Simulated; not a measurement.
# Cr2CuN2, a composed functional: a self-consistent calculation at fixed positions

Program: an electronic-structure code (development build), plane waves with its own PAW datasets. The cell is a known structure type with other elements put in, then strained and with its atoms displaced. It was generated, and needn't be a real material.

## Input

Lengths are in Å, energies in eV and positions fractional. Keys for the starting density, mixing and convergence are left out.

```yaml
crystal:
  lattice:
    - [0.018521, 3.165531, 0.011263]
    - [3.201233, 0.018521, -0.04426]
    - [1.684097, 1.573139, -5.461804]
  atoms:
    - { symbol: Cr, position: [0.327668, 0.311992, 0.332336], spin: 3.0 }
    - { symbol: Cr, position: [0.640012, 0.713777, 0.683206], spin: 3.0 }
    - { symbol: Cu, position: [0.038144, 0.009514, 0.000778], spin: 1.0 }
    - { symbol: "N", position: [0.134661, 0.129676, 0.707124] }
    - { symbol: "N", position: [0.878374, 0.834038, 0.315625] }
kpoints:
  mp_grid: { grid: [4, 4, 2], shift: [0, 0, 0] }
magnetization:
  spin_polarized: true
scf:
  occupations: { method: fermi_dirac }
hamiltonian:
  pseudopotentials: { kind: paw }
  xc:
    exchange: pbe
    correlation: pbe
    exx: { coeff: 0.17, omega: 0.258 }
basis:
  ecutwfc: 420
```

## Result

The hybrid ran on the mesh above. Its free energy and density were then corrected to a 6×6×4 mesh, by adding the change that a PBE run showed between the two meshes.

- Free energy: -14145.6801 eV per cell, -2829.1360 eV per atom (its zero depends on the PAW datasets)
- Valence electrons: 57
- k-points at the start of the run: 20
- Spin: collinear
- Total spin moment of the cell: about -0.3 μB

Electrons near each atom are the smooth valence density's integral over a sphere (radii in Å: Cr 1.40, Cu 1.40, N 1.02). The spheres may overlap, only waves up to 11 Å⁻¹ are summed, and the values aren't ionic charges. The spin moments are the program's own, from other spheres that don't overlap.

| Atom | Electrons | Spin moment, μB |
|---|---|---|
| Cr 1 | 13.36 | -2.64 |
| Cr 2 | 13.45 | 2.46 |
| Cu 3 | 20.20 | -0.03 |
| N 4 | 5.21 | -0.06 |
| N 5 | 5.06 | 0.07 |

Long-wave Fourier components of the smooth valence density, as its integral over the cell times exp(-iG·r), in electrons:

| h k l | d, Å | Re | Im |
|---|---|---|---|
| 0 0 1 | 5.444 | 3.41 | 0.65 |
| 0 1 1 | 3.093 | 5.09 | 1.00 |
| 0 1 0 | 3.048 | 13.1 | 0.06 |
| 1 0 0 | 3.045 | 8.60 | -4.76 |
| 1 0 1 | 3.034 | 8.02 | -4.38 |
| 0 0 2 | 2.722 | -1.10 | 1.58 |
| 0 1 2 | 2.434 | 22.5 | -3.47 |
| 1 0 -1 | 2.394 | 23.1 | -0.80 |
| 1 0 2 | 2.377 | 22.8 | -2.10 |
| 0 1 -1 | 2.368 | 23.1 | -2.19 |
| 1 1 1 | 2.264 | 31.5 | -4.12 |
| 1 -1 0 | 2.237 | 31.0 | -0.36 |
| 1 1 2 | 2.101 | 5.31 | -3.15 |
| 1 -1 -1 | 2.087 | 8.03 | -2.58 |

This state isn't known to be the ground state.
